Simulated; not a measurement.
# Cs2Cr2Cl6, PBE: a self-consistent calculation at fixed positions

Program: an electronic-structure code (development build), plane waves with its own PAW datasets. The cell is a slab in vacuum. It was generated, and needn't be a real material.

## Input

Lengths are in Å, energies in eV and positions fractional. Keys for the starting density, mixing and convergence are left out.

```yaml
crystal:
  lattice:
    - [6.18197, 0.0, 0.0]
    - [0.228232, -7.433548, 0.0]
    - [0.0, 0.0, 17.657663]
  atoms:
    - { symbol: Cs, position: [0.266422, 0.541507, 0.149335] }
    - { symbol: Cs, position: [0.761595, 0.052728, 0.268279] }
    - { symbol: Cr, position: [0.994306, 0.034792, 0.034685] }
    - { symbol: Cr, position: [0.503699, 0.034712, 0.022051] }
    - { symbol: Cl, position: [0.752163, 0.553841, 0.274835] }
    - { symbol: Cl, position: [0.263951, 0.764212, 0.336821] }
    - { symbol: Cl, position: [0.743546, 0.265375, 0.08843] }
    - { symbol: Cl, position: [0.230693, 0.036892, 0.144176] }
    - { symbol: Cl, position: [0.726186, 0.8029, 0.090158] }
    - { symbol: Cl, position: [0.260514, 0.307799, 0.333505] }
kpoints:
  mp_grid: { grid: [3, 3, 1], shift: [0.0, 0.5, 0.0] }
magnetization:
  spin_polarized: false
scf:
  occupations: { method: fermi_dirac }
  lower_state_search: "off"
hamiltonian:
  pseudopotentials: { kind: paw }
  xc: pbe
basis:
  ecutwfc: 420
```

## Result

- Free energy: -24574.9565 eV per cell, -2457.4957 eV per atom (its zero depends on the PAW datasets)
- Energy extrapolated to zero smearing: -24574.4790 eV per cell
- Valence electrons: 88
- k-points at the start of the run: 5
- Spin: not polarised

Electrons near each atom are the smooth valence density's integral over a sphere (radii in Å: Cs 1.40, Cr 1.40, Cl 1.28). The spheres may overlap, only waves up to 11 Å⁻¹ are summed, and the values aren't ionic charges.

| Atom | Electrons |
|---|---|
| Cs 1 | 6.67 |
| Cs 2 | 6.67 |
| Cr 3 | 12.84 |
| Cr 4 | 12.75 |
| Cl 5 | 6.04 |
| Cl 6 | 5.98 |
| Cl 7 | 6.16 |
| Cl 8 | 6.15 |
| Cl 9 | 6.15 |
| Cl 10 | 6.00 |

Long-wave Fourier components of the smooth valence density, as its integral over the cell times exp(-iG·r), in electrons:

| h k l | d, Å | Re | Im |
|---|---|---|---|
| 0 0 1 | 17.658 | 38.6 | -52.0 |
| 0 0 2 | 8.829 | 6.28 | -19.2 |
| 0 1 0 | 7.434 | 24.6 | -5.27 |
| 0 1 1 | 6.851 | 25.6 | -9.54 |
| 0 1 -1 | 6.851 | 26.9 | -2.21 |
| 1 0 0 | 6.179 | -1.44 | 0.70 |
| 0 0 3 | 5.886 | 24.9 | -17.7 |
| 1 0 1 | 5.832 | -1.94 | 7.56 |
| 1 0 -1 | 5.832 | 0.65 | 7.81 |
| 0 1 2 | 5.686 | 21.2 | -16.2 |
| 0 1 -2 | 5.686 | 25.9 | 5.84 |
| 1 0 2 | 5.062 | 4.94 | 1.30 |
| 1 0 -2 | 5.062 | -7.27 | 4.24 |
| 1 1 0 | 4.825 | 2.29 | 2.34 |

This state isn't known to be the ground state.
